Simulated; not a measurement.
# Cu2S2Fe2O2, PBEsol with spin-orbit coupling: a self-consistent calculation at fixed positions

Program: an electronic-structure code (development build), plane waves with its own PAW datasets. The cell matches entry 7129253 of the Crystallography Open Database, at 0.980 times its volume per atom.

## Input

Lengths are in Å, energies in eV and positions fractional. Keys for the starting density, mixing and convergence are left out.

```yaml
crystal:
  lattice:
    - [3.796462, 0.0, 0.0]
    - [0.0, 3.796462, 0.0]
    - [0.0, 0.0, 8.587461]
  atoms:
    - { symbol: Cu, position: [0.75, 0.25, 0.5], spin: 1, spin_axis: [0.02905, 0.94316, -0.33107] }
    - { symbol: Cu, position: [0.25, 0.75, 0.5], spin: 1, spin_axis: [0.02905, 0.94316, -0.33107] }
    - { symbol: S, position: [0.25, 0.25, 0.3442] }
    - { symbol: S, position: [0.75, 0.75, 0.6558] }
    - { symbol: Fe, position: [0.25, 0.75, 0.0], spin: 4, spin_axis: [0.02905, 0.94316, -0.33107] }
    - { symbol: Fe, position: [0.75, 0.25, 0.0], spin: 4, spin_axis: [0.02905, 0.94316, -0.33107] }
    - { symbol: O, position: [0.25, 0.25, 0.9256] }
    - { symbol: O, position: [0.75, 0.75, 0.0744] }
kpoints:
  mp_grid: { grid: [5, 5, 2], shift: [0.5, 0.5, 0.0] }
magnetization:
  noncollinear: true
  spin_orbit: true
scf:
  occupations: { method: fermi_dirac, width: 0.0365 }
hamiltonian:
  pseudopotentials: { kind: paw_fr }
  xc: pbesol
basis:
  ecutwfc: 420
```

## Result

- Free energy: -24965.8542 eV per cell, -3120.7318 eV per atom (its zero depends on the PAW datasets)
- Energy extrapolated to zero smearing: -24965.8459 eV per cell
- Valence electrons: 94
- k-points at the start of the run: 26
- Spin: spinor wavefunctions
- Total spin moment of the cell: about (0.3, 8.7, -0.2) μB

Electrons near each atom are the smooth valence density's integral over a sphere (radii in Å: Cu 1.40, S 1.32, Fe 1.40, O 0.95). The spheres may overlap, only waves up to 11 Å⁻¹ are summed, and the values aren't ionic charges. The spin moments are the program's own, under a smooth weight round each atom that overlaps its neighbours', so an atom can show some of a neighbour's spin and they needn't add up to the total.

| Atom | Electrons | Spin moment (x, y, z), μB |
|---|---|---|
| Cu 1 | 18.85 | 0.00, 0.07, 0.00 |
| Cu 2 | 18.85 | 0.00, 0.07, 0.00 |
| S 3 | 5.31 | 0.00, 0.07, 0.00 |
| S 4 | 5.31 | 0.00, 0.07, 0.00 |
| Fe 5 | 15.71 | 0.12, 3.54, -0.08 |
| Fe 6 | 15.71 | 0.12, 3.54, -0.08 |
| O 7 | 5.67 | 0.03, 0.89, -0.02 |
| O 8 | 5.67 | 0.03, 0.89, -0.02 |

Long-wave Fourier components of the smooth valence density, as its integral over the cell times exp(-iG·r), in electrons:

| h k l | d, Å | Re | Im |
|---|---|---|---|
| 0 0 1 | 8.588 | -1.96 | 0.00 |
| 0 0 2 | 4.294 | 62.3 | 0.00 |
| 0 1 1 | 3.472 | -0.93 | 0.00 |
| 0 1 -1 | 3.472 | 0.93 | 0.00 |
| 1 0 1 | 3.472 | -0.93 | 0.00 |
| 1 0 -1 | 3.472 | 0.93 | 0.00 |
| 0 0 3 | 2.862 | -0.26 | 0.00 |
| 0 1 2 | 2.844 | 11.2 | 0.00 |
| 0 1 -2 | 2.844 | -11.2 | 0.00 |
| 1 0 2 | 2.844 | 11.2 | 0.00 |
| 1 0 -2 | 2.844 | -11.2 | 0.00 |
| 1 1 0 | 2.684 | 36.1 | 0.00 |
| 1 -1 0 | 2.684 | -36.1 | 0.00 |
| 1 1 1 | 2.562 | -11.3 | 0.00 |

This state isn't known to be the ground state.
